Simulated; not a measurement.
# Na4Ag2As2, PBE: a self-consistent calculation at fixed positions

Program: an electronic-structure code (development build), plane waves with its own PAW datasets. The cell is strained, with displaced atoms. It was generated, and needn't be a real material.

## Input

Lengths are in Å, energies in eV and positions fractional. Keys for the starting density, mixing and convergence are left out.

```yaml
crystal:
  lattice:
    - [4.270046, 3.534194, -0.035981]
    - [4.354024, -3.634489, -0.025636]
    - [0.039186, 0.007857, -5.434327]
  atoms:
    - { symbol: Na, position: [0.687666, 0.951991, 0.72359] }
    - { symbol: Na, position: [0.283978, 0.09416, 0.225726] }
    - { symbol: Na, position: [0.978648, 0.67148, 0.299021] }
    - { symbol: Na, position: [0.056309, 0.299293, 0.755439] }
    - { symbol: Ag, position: [0.470515, 0.532044, 0.022266] }
    - { symbol: Ag, position: [0.496678, 0.521229, 0.487] }
    - { symbol: As, position: [0.206804, 0.782519, 0.759624] }
    - { symbol: As, position: [0.793294, 0.189256, 0.260932] }
kpoints:
  mp_grid: { grid: [4, 3, 4], shift: [0.5, 0.5, 0.0] }
magnetization:
  spin_polarized: false
scf:
  occupations: { method: fermi_dirac, width: 0.0465 }
  lower_state_search: "off"
hamiltonian:
  pseudopotentials: { kind: paw }
  xc: pbe
basis:
  ecutwfc: 420
```

## Result

- Free energy: -30841.2429 eV per cell, -3855.1554 eV per atom (its zero depends on the PAW datasets)
- Energy extrapolated to zero smearing: -30841.2429 eV per cell
- Valence electrons: 104
- k-points at the start of the run: 24
- Spin: not polarised

Electrons near each atom are the smooth valence density's integral over a sphere (radii in Å: Na 1.40, Ag 1.40, As 1.40). The spheres may overlap, only waves up to 11 Å⁻¹ are summed, and the values aren't ionic charges.

| Atom | Electrons |
|---|---|
| Na 1 | 8.32 |
| Na 2 | 8.36 |
| Na 3 | 8.34 |
| Na 4 | 8.32 |
| Ag 5 | 18.27 |
| Ag 6 | 18.25 |
| As 7 | 14.27 |
| As 8 | 14.08 |

Long-wave Fourier components of the smooth valence density, as the integral over the cell of the density times exp(-iG·r), in electrons:

| h k l | d, Å | Re | Im |
|---|---|---|---|
| 0 1 0 | 5.576 | -17.2 | 3.57 |
| 1 0 0 | 5.449 | -15.2 | -5.49 |
| 0 0 1 | 5.434 | -2.47 | -3.33 |
| 1 1 0 | 4.311 | 35.8 | 0.93 |
| 0 1 1 | 3.905 | -14.1 | 2.44 |
| 0 1 -1 | 3.878 | 15.7 | -3.95 |
| 1 0 1 | 3.870 | 10.5 | -4.45 |
| 1 0 -1 | 3.826 | -13.2 | -8.33 |
| 1 -1 0 | 3.584 | 7.77 | 10.2 |
| 1 1 1 | 3.401 | 2.06 | -5.02 |
| 1 1 -1 | 3.354 | -0.13 | 0.51 |
| 1 -1 1 | 2.996 | -13.2 | -1.94 |
| 1 -1 -1 | 2.987 | 13.9 | 6.24 |
| 0 2 0 | 2.788 | 5.81 | -14.6 |

This state isn't known to be the ground state.
